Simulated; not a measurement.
# Ba6N4Ge4, PBE: a self-consistent calculation at fixed positions

Program: an electronic-structure code (development build), plane waves with its own PAW datasets. The cell is strained, with displaced atoms. It was generated, and needn't be a real material.

## Input

Lengths are in Å, energies in eV and positions fractional. Keys for the starting density, mixing and convergence are left out.

```yaml
crystal:
  lattice:
    - [9.665697, -0.190571, 0.068425]
    - [-0.080166, 4.040038, -0.125896]
    - [-4.002728, -0.208788, 9.26986]
  atoms:
    - { symbol: Ba, position: [0.031018, 0.244875, 0.176403] }
    - { symbol: Ba, position: [0.973532, 0.748625, 0.826085] }
    - { symbol: "N", position: [0.074328, 0.251544, 0.674336] }
    - { symbol: "N", position: [0.930875, 0.747603, 0.32556] }
    - { symbol: "N", position: [0.184612, 0.25134, 0.00576] }
    - { symbol: "N", position: [0.817269, 0.746948, 0.999586] }
    - { symbol: Ge, position: [0.248854, 0.244863, 0.846426] }
    - { symbol: Ge, position: [0.751871, 0.750962, 0.15422] }
    - { symbol: Ge, position: [0.421161, 0.23987, 0.443087] }
    - { symbol: Ge, position: [0.576247, 0.760432, 0.555846] }
    - { symbol: Ba, position: [0.616694, 0.255097, 0.859378] }
    - { symbol: Ba, position: [0.386441, 0.738807, 0.143657] }
    - { symbol: Ba, position: [0.813087, 0.252393, 0.441479] }
    - { symbol: Ba, position: [0.189531, 0.756953, 0.563422] }
kpoints:
  mp_grid: { grid: [2, 5, 2], shift: [0.0, 0.0, 0.5] }
magnetization:
  spin_polarized: false
scf:
  occupations: { method: methfessel_paxton, width: 0.1677 }
  lower_state_search: "off"
hamiltonian:
  pseudopotentials: { kind: paw }
  xc: pbe
basis:
  ecutwfc: 420
```

## Result

- Free energy: -54421.4752 eV per cell, -3887.2482 eV per atom (its zero depends on the PAW datasets)
- Energy extrapolated to zero smearing: -54421.4731 eV per cell
- Valence electrons: 136
- k-points at the start of the run: 10
- Spin: not polarised

Electrons near each atom are the smooth valence density's integral over a sphere (radii in Å: Ba 1.40, N 1.02, Ge 1.40). The spheres may overlap, only waves up to 11 Å⁻¹ are summed, and the values aren't ionic charges.

| Atom | Electrons |
|---|---|
| Ba 1 | 7.43 |
| Ba 2 | 7.43 |
| N 3 | 4.77 |
| N 4 | 4.75 |
| N 5 | 4.74 |
| N 6 | 4.76 |
| Ge 7 | 13.38 |
| Ge 8 | 13.41 |
| Ge 9 | 12.91 |
| Ge 10 | 12.91 |
| Ba 11 | 7.39 |
| Ba 12 | 7.39 |
| Ba 13 | 7.42 |
| Ba 14 | 7.43 |

Long-wave Fourier components of the smooth valence density, as its integral over the cell times exp(-iG·r), in electrons:

| h k l | d, Å | Re | Im |
|---|---|---|---|
| 0 0 1 | 9.285 | -2.01 | -0.21 |
| 1 0 0 | 8.889 | 0.01 | -0.54 |
| 1 0 -1 | 8.229 | 0.21 | 0.16 |
| 1 0 1 | 5.443 | 30.5 | 0.19 |
| 1 0 -2 | 4.995 | -26.9 | 0.42 |
| 2 0 -1 | 4.809 | -42.4 | -0.04 |
| 0 0 2 | 4.642 | 12.4 | -0.26 |
| 2 0 0 | 4.444 | -6.36 | -0.01 |
| 2 0 -2 | 4.115 | 12.6 | 0.05 |
| 0 1 0 | 4.032 | 1.45 | 0.00 |
| 0 1 -1 | 3.785 | -14.0 | -0.34 |
| 1 -1 0 | 3.759 | 28.5 | -0.48 |
| 1 -1 -1 | 3.623 | 12.5 | 0.40 |
| 1 1 -1 | 3.619 | -10.4 | 0.22 |

This state isn't known to be the ground state.
